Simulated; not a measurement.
# Pt8Zn8, PBE: a self-consistent calculation at fixed positions

Program: an electronic-structure code (development build), plane waves with its own PAW datasets. The cell is a slab in vacuum. It was generated, and needn't be a real material.

## Input

Lengths are in Å, energies in eV and positions fractional. Keys for the starting density, mixing and convergence are left out.

```yaml
crystal:
  lattice:
    - [2.745193, 0.0, 0.0]
    - [0.068624, 2.795066, 0.0]
    - [0.0, 0.0, 40.64955]
  atoms:
    - { symbol: Pt, position: [0.935641, 0.981106, 0.063614] }
    - { symbol: Pt, position: [0.844856, 0.969568, 0.150147] }
    - { symbol: Pt, position: [0.775358, 0.926862, 0.235634] }
    - { symbol: Pt, position: [0.668503, 0.890481, 0.320632] }
    - { symbol: Pt, position: [0.5565, 0.815802, 0.403068] }
    - { symbol: Pt, position: [0.483574, 0.836704, 0.491273] }
    - { symbol: Pt, position: [0.430032, 0.822783, 0.575905] }
    - { symbol: Pt, position: [0.324404, 0.755616, 0.660392] }
    - { symbol: Zn, position: [0.479554, 0.5327, 0.020677] }
    - { symbol: Zn, position: [0.390195, 0.488766, 0.109211] }
    - { symbol: Zn, position: [0.323099, 0.457464, 0.189713] }
    - { symbol: Zn, position: [0.186014, 0.390776, 0.275026] }
    - { symbol: Zn, position: [0.150493, 0.367876, 0.361431] }
    - { symbol: Zn, position: [0.007929, 0.317587, 0.446006] }
    - { symbol: Zn, position: [0.969458, 0.348095, 0.530338] }
    - { symbol: Zn, position: [0.86107, 0.242601, 0.62066] }
kpoints:
  mp_grid: { grid: [7, 6, 1], shift: [0.5, 0.0, 0.0] }
magnetization:
  spin_polarized: false
scf:
  occupations: { method: fermi_dirac }
  lower_state_search: "off"
hamiltonian:
  pseudopotentials: { kind: paw }
  xc: pbe
basis:
  ecutwfc: 420
```

## Result

- Free energy: -126741.5672 eV per cell, -7921.3479 eV per atom (its zero depends on the PAW datasets)
- Energy extrapolated to zero smearing: -126741.5077 eV per cell
- Valence electrons: 240
- k-points at the start of the run: 22
- Spin: not polarised

Electrons near each atom are the smooth valence density's integral over a sphere (radii in Å: Pt 1.40, Zn 1.40). The spheres may overlap, only waves up to 11 Å⁻¹ are summed, and the values aren't ionic charges.

| Atom | Electrons |
|---|---|
| Pt 1 | 17.20 |
| Pt 2 | 17.40 |
| Pt 3 | 17.30 |
| Pt 4 | 17.27 |
| Pt 5 | 17.29 |
| Pt 6 | 17.31 |
| Pt 7 | 17.16 |
| Pt 8 | 17.06 |
| Zn 9 | 11.33 |
| Zn 10 | 11.75 |
| Zn 11 | 11.80 |
| Zn 12 | 11.85 |
| Zn 13 | 11.94 |
| Zn 14 | 11.65 |
| Zn 15 | 11.83 |
| Zn 16 | 11.84 |

Long-wave Fourier components of the smooth valence density, as its integral over the cell times exp(-iG·r), in electrons:

| h k l | d, Å | Re | Im |
|---|---|---|---|
| 0 0 1 | 40.650 | -52.9 | -78.1 |
| 0 0 2 | 20.325 | 17.4 | -47.3 |
| 0 0 3 | 13.550 | 5.86 | -1.12 |
| 0 0 4 | 10.162 | -16.8 | -13.0 |
| 0 0 5 | 8.130 | 3.16 | -20.2 |
| 0 0 6 | 6.775 | 8.60 | -2.83 |
| 0 0 7 | 5.807 | -11.4 | -3.43 |
| 0 0 8 | 5.081 | 2.88 | -18.8 |
| 0 0 9 | 4.517 | 0.45 | -6.02 |
| 0 0 10 | 4.065 | -11.2 | -0.80 |
| 0 0 11 | 3.695 | -17.2 | -5.98 |
| 0 0 12 | 3.388 | 22.1 | 14.2 |
| 0 0 13 | 3.127 | -7.19 | -7.31 |
| 0 0 14 | 2.904 | 1.62 | -9.81 |

This state isn't known to be the ground state.
